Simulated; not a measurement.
# Hg2Pd2, r2SCANh: a self-consistent calculation at fixed positions

Program: an electronic-structure code (development build), plane waves with its own PAW datasets. The cell is strained, with displaced atoms. It was generated, and needn't be a real material.

## Input

Lengths are in Å, energies in eV and positions fractional. Keys for the starting density, mixing and convergence are left out.

```yaml
crystal:
  lattice:
    - [3.065844, 0.014116, -3.759686]
    - [0.005547, 3.087397, -0.007005]
    - [3.066046, -0.003023, 3.759851]
  atoms:
    - { symbol: Hg, position: [0.028103, 0.033541, 0.990487], spin: 0.0 }
    - { symbol: Hg, position: [0.468631, 0.041437, 0.464985], spin: 0.0 }
    - { symbol: Pd, position: [0.981906, 0.494445, 0.517793], spin: 1.0 }
    - { symbol: Pd, position: [0.510823, 0.491954, 0.966809], spin: 1.0 }
kpoints:
  mp_grid: { grid: [2, 4, 2], shift: [0, 0, 0] }
magnetization:
  spin_polarized: true
scf:
  occupations: { method: fermi_dirac, width: 0.0454 }
hamiltonian:
  pseudopotentials: { kind: paw }
  xc: r2scanh
basis:
  ecutwfc: 500
```

## Result

The hybrid ran on the mesh above. Its free energy and density were then corrected to a 4×6×4 mesh, by adding the change that an r2SCAN run showed between the two meshes.

- Free energy: -41624.8298 eV per cell, -10406.2075 eV per atom (its zero depends on the PAW datasets)
- Valence electrons: 76
- k-points at the start of the run: 12
- Spin: collinear, with every site's spin moment under 0.01 μB

Electrons near each atom are the smooth valence density's integral over a sphere (radii in Å: Hg 1.40, Pd 1.40). The spheres may overlap, only waves up to 11 Å⁻¹ are summed, and the values aren't ionic charges.

| Atom | Electrons |
|---|---|
| Hg 1 | 18.70 |
| Hg 2 | 18.68 |
| Pd 3 | 17.28 |
| Pd 4 | 17.26 |

Long-wave Fourier components of the smooth valence density, as its integral over the cell times exp(-iG·r), in electrons:

| h k l | d, Å | Re | Im |
|---|---|---|---|
| 0 0 1 | 4.752 | 0.13 | 2.21 |
| 1 0 0 | 4.752 | 0.00 | -3.34 |
| 1 0 -1 | 3.760 | 2.52 | -3.09 |
| 0 1 0 | 3.087 | 1.00 | -7.03 |
| 1 0 1 | 3.066 | 0.60 | 1.99 |
| 1 1 0 | 2.596 | -0.68 | -5.13 |
| 0 1 -1 | 2.589 | 0.86 | 5.25 |
| 0 1 1 | 2.589 | 0.20 | -4.63 |
| 1 -1 0 | 2.582 | 1.07 | -6.44 |
| 1 1 -1 | 2.391 | 36.8 | -6.76 |
| 1 -1 -1 | 2.381 | 37.6 | 0.84 |
| 0 0 2 | 2.376 | 36.4 | 7.08 |
| 2 0 0 | 2.376 | 36.7 | 1.22 |
| 1 0 -2 | 2.320 | 0.40 | 6.75 |

This state isn't known to be the ground state.
